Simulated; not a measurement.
# Ir6Sn5B2, a composed functional: a self-consistent calculation at fixed positions

Program: an electronic-structure code (development build), plane waves with its own PAW datasets. The cell is strained, with displaced atoms. It was generated, and needn't be a real material.

## Input

Lengths are in Å, energies in eV and positions fractional. Keys for the starting density, mixing and convergence are left out.

```yaml
crystal:
  lattice:
    - [6.741611, 0.003009, 0.050619]
    - [-3.368199, 5.882665, 0.014314]
    - [0.042954, 0.038825, 5.739562]
  atoms:
    - { symbol: Ir, position: [0.259298, 0.98214, 0.240865] }
    - { symbol: Ir, position: [0.760673, 0.75226, 0.752555] }
    - { symbol: Ir, position: [0.993446, 0.239656, 0.266442] }
    - { symbol: Ir, position: [0.244746, 0.015002, 0.759116] }
    - { symbol: Ir, position: [0.741224, 0.743875, 0.275581] }
    - { symbol: Ir, position: [0.006778, 0.241662, 0.772674] }
    - { symbol: Sn, position: [0.336452, 0.651307, 0.479398] }
    - { symbol: Sn, position: [0.737813, 0.37257, 0.539175] }
    - { symbol: Sn, position: [0.023752, 0.589519, 0.012906] }
    - { symbol: Sn, position: [0.615635, 0.060765, 0.000341] }
    - { symbol: Sn, position: [0.384173, 0.360202, 0.969946] }
    - { symbol: B, position: [0.969264, 0.955304, 0.940761] }
    - { symbol: B, position: [0.951229, 0.966057, 0.496194] }
kpoints:
  mp_grid: { grid: [3, 3, 3], shift: [0.5, 0.0, 0.5] }
magnetization:
  spin_polarized: false
scf:
  occupations: { method: gaussian, width: 0.0133 }
  lower_state_search: "off"
hamiltonian:
  pseudopotentials: { kind: paw }
  xc: { exchange: r2scan, correlation: pbe }
basis:
  ecutwfc: 500
```

## Result

- Free energy: -102184.1401 eV per cell, -7860.3185 eV per atom (its zero depends on the PAW datasets)
- Energy extrapolated to zero smearing: -102184.1396 eV per cell
- Valence electrons: 178
- k-points at the start of the run: 14
- Spin: not polarised

Electrons near each atom are the smooth valence density's integral over a sphere (radii in Å: Ir 1.40, Sn 1.40, B 1.15). The spheres may overlap, only waves up to 11 Å⁻¹ are summed, and the values aren't ionic charges.

| Atom | Electrons |
|---|---|
| Ir 1 | 16.03 |
| Ir 2 | 16.58 |
| Ir 3 | 16.13 |
| Ir 4 | 16.39 |
| Ir 5 | 16.16 |
| Ir 6 | 16.41 |
| Sn 7 | 12.13 |
| Sn 8 | 12.18 |
| Sn 9 | 12.31 |
| Sn 10 | 12.39 |
| Sn 11 | 12.55 |
| B 12 | 3.91 |
| B 13 | 3.40 |

Long-wave Fourier components of the smooth valence density, as its integral over the cell times exp(-iG·r), in electrons:

| h k l | d, Å | Re | Im |
|---|---|---|---|
| 0 1 0 | 5.884 | 13.7 | -4.58 |
| 1 0 0 | 5.851 | 20.7 | 0.98 |
| 1 -1 0 | 5.847 | 12.5 | -0.79 |
| 0 0 1 | 5.739 | 11.8 | 3.41 |
| 1 0 1 | 4.138 | -0.13 | -4.72 |
| 0 1 1 | 4.136 | 15.6 | -9.74 |
| 1 -1 1 | 4.109 | 3.86 | 1.72 |
| 1 -1 -1 | 4.083 | -4.44 | -12.4 |
| 0 1 -1 | 4.081 | 1.62 | -9.01 |
| 1 0 -1 | 4.057 | 3.07 | -7.84 |
| 1 1 0 | 3.391 | -13.6 | -25.2 |
| 1 -2 0 | 3.389 | -11.4 | -28.7 |
| 2 -1 0 | 3.370 | -12.8 | 24.1 |
| 1 1 1 | 2.945 | -24.1 | 22.1 |

This state isn't known to be the ground state.
